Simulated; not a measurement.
# O3PbTi, r2SCAN: a self-consistent calculation at fixed positions

Program: an electronic-structure code (development build), plane waves with its own PAW datasets. The cell is strained, with displaced atoms. It was generated, and needn't be a real material.

## Input

Lengths are in Å, energies in eV and positions fractional. Keys for the starting density, mixing and convergence are left out.

```yaml
crystal:
  lattice:
    - [3.90311995, 0.02000825, 0.01771625]
    - [0.02000825, 3.97903588, -0.0123427]
    - [0.0187641, -0.01307272, 4.17090227]
  atoms:
    - { symbol: O, position: [0.45487687, 0.97881984, 0.62995144] }
    - { symbol: O, position: [0.01090296, 0.49186371, 0.60902986] }
    - { symbol: O, position: [0.45246507, 0.45826121, 0.15281136] }
    - { symbol: Pb, position: [0.00497493, 0.97842955, 0.9937718] }
    - { symbol: Ti, position: [0.47927055, 0.47554796, 0.53255056] }
kpoints:
  mp_grid: { grid: [5, 5, 4], shift: [0.5, 0.0, 0.0] }
magnetization:
  spin_polarized: false
scf:
  occupations: { method: fermi_dirac }
  lower_state_search: "off"
hamiltonian:
  pseudopotentials: { kind: paw }
  xc: r2scan
basis:
  ecutwfc: 500
```

## Result

- Free energy: -16135.1820 eV per cell, -3227.0364 eV per atom (its zero depends on the PAW datasets)
- Energy extrapolated to zero smearing: -16135.1820 eV per cell
- Valence electrons: 44
- k-points at the start of the run: 51
- Spin: not polarised

Electrons near each atom are the smooth valence density's integral over a sphere (radii in Å: O 0.95, Pb 1.40, Ti 1.40). The spheres may overlap, only waves up to 11 Å⁻¹ are summed, and the values aren't ionic charges.

| Atom | Electrons |
|---|---|
| O 1 | 5.73 |
| O 2 | 5.76 |
| O 3 | 5.88 |
| Pb 4 | 11.84 |
| Ti 5 | 12.67 |

Long-wave Fourier components of the smooth valence density, as the integral over the cell of the density times exp(-iG·r), in electrons:

| h k l | d, Å | Re | Im |
|---|---|---|---|
| 0 0 1 | 4.171 | -3.67 | 4.97 |
| 0 1 0 | 3.979 | -4.18 | -0.96 |
| 1 0 0 | 3.903 | -3.85 | -4.69 |
| 0 1 -1 | 2.888 | 12.9 | -1.61 |
| 0 1 1 | 2.870 | 10.7 | 3.86 |
| 1 0 1 | 2.863 | 11.2 | 3.04 |
| 1 0 -1 | 2.837 | 10.6 | -0.93 |
| 1 1 0 | 2.800 | 8.76 | 3.30 |
| 1 -1 0 | 2.772 | 9.27 | -1.22 |
| 1 1 1 | 2.327 | 9.32 | -4.99 |
| 1 1 -1 | 2.323 | 4.68 | 7.16 |
| 1 -1 1 | 2.320 | 7.48 | -7.31 |
| 1 -1 -1 | 2.297 | 6.81 | 5.95 |
| 0 0 2 | 2.085 | 8.50 | -11.1 |

This state isn't known to be the ground state.
